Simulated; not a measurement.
# Sb2Cd2Br2Se4, PBEsol: a self-consistent calculation at fixed positions

Program: an electronic-structure code (development build), plane waves with its own PAW datasets. The cell is a known structure type with other elements put in, at an estimated volume. It was generated, and needn't be a real material.

## Input

Lengths are in Å, energies in eV and positions fractional. Keys for the starting density, mixing and convergence are left out.

```yaml
crystal:
  lattice:
    - [0.0, 4.04714, 0.0]
    - [6.660125, -2.02357, 0.0]
    - [0.192679, 0.0, -9.944568]
  atoms:
    - { symbol: Sb, position: [0.28673, 0.57346, 0.31185] }
    - { symbol: Sb, position: [0.71327, 0.42654, 0.68815] }
    - { symbol: Cd, position: [0.0, 0.0, 0.0] }
    - { symbol: Cd, position: [0.0, 0.0, 0.5] }
    - { symbol: Br, position: [0.36487, 0.72974, 0.92411] }
    - { symbol: Br, position: [0.63513, 0.27026, 0.07589] }
    - { symbol: Se, position: [0.35424, 0.70848, 0.54971] }
    - { symbol: Se, position: [0.64576, 0.29152, 0.45029] }
    - { symbol: Se, position: [0.91539, 0.83078, 0.25877] }
    - { symbol: Se, position: [0.08461, 0.16922, 0.74123] }
kpoints:
  mp_grid: { grid: [5, 3, 2], shift: [0.0, 0.5, 0.5] }
magnetization:
  spin_polarized: false
scf:
  occupations: { method: methfessel_paxton, width: 0.1711 }
  lower_state_search: "off"
hamiltonian:
  pseudopotentials: { kind: paw }
  xc: pbesol
basis:
  ecutwfc: 420
```

## Result

- Free energy: -56358.8020 eV per cell, -5635.8802 eV per atom (its zero depends on the PAW datasets)
- Energy extrapolated to zero smearing: -56358.8020 eV per cell
- Valence electrons: 148
- k-points at the start of the run: 15
- Spin: not polarised

Electrons near each atom are the smooth valence density's integral over a sphere (radii in Å: Sb 1.40, Cd 1.40, Br 1.40, Se 1.40). The spheres may overlap, only waves up to 11 Å⁻¹ are summed, and the values aren't ionic charges.

| Atom | Electrons |
|---|---|
| Sb 1 | 12.98 |
| Sb 2 | 12.98 |
| Cd 3 | 18.58 |
| Cd 4 | 18.69 |
| Br 5 | 6.02 |
| Br 6 | 6.02 |
| Se 7 | 15.04 |
| Se 8 | 15.04 |
| Se 9 | 15.03 |
| Se 10 | 15.03 |

Long-wave Fourier components of the smooth valence density, as its integral over the cell times exp(-iG·r), in electrons:

| h k l | d, Å | Re | Im |
|---|---|---|---|
| 0 0 1 | 9.945 | -30.0 | 0.00 |
| 0 1 0 | 6.659 | 18.0 | 0.00 |
| 0 1 1 | 5.583 | 34.7 | 0.00 |
| 0 1 -1 | 5.484 | -8.08 | 0.00 |
| 0 0 2 | 4.972 | 18.0 | 0.00 |
| 0 1 2 | 4.022 | 25.1 | 0.00 |
| 0 1 -2 | 3.948 | 28.3 | 0.00 |
| 1 0 0 | 3.872 | 26.9 | 0.00 |
| 1 -1 0 | 3.872 | 26.9 | 0.00 |
| 1 0 1 | 3.615 | 12.7 | 0.00 |
| 1 -1 -1 | 3.615 | 12.7 | 0.00 |
| 1 0 -1 | 3.602 | 7.44 | 0.00 |
| 1 -1 1 | 3.602 | 7.44 | 0.00 |
| 0 2 0 | 3.329 | 1.19 | 0.00 |

This state isn't known to be the ground state.
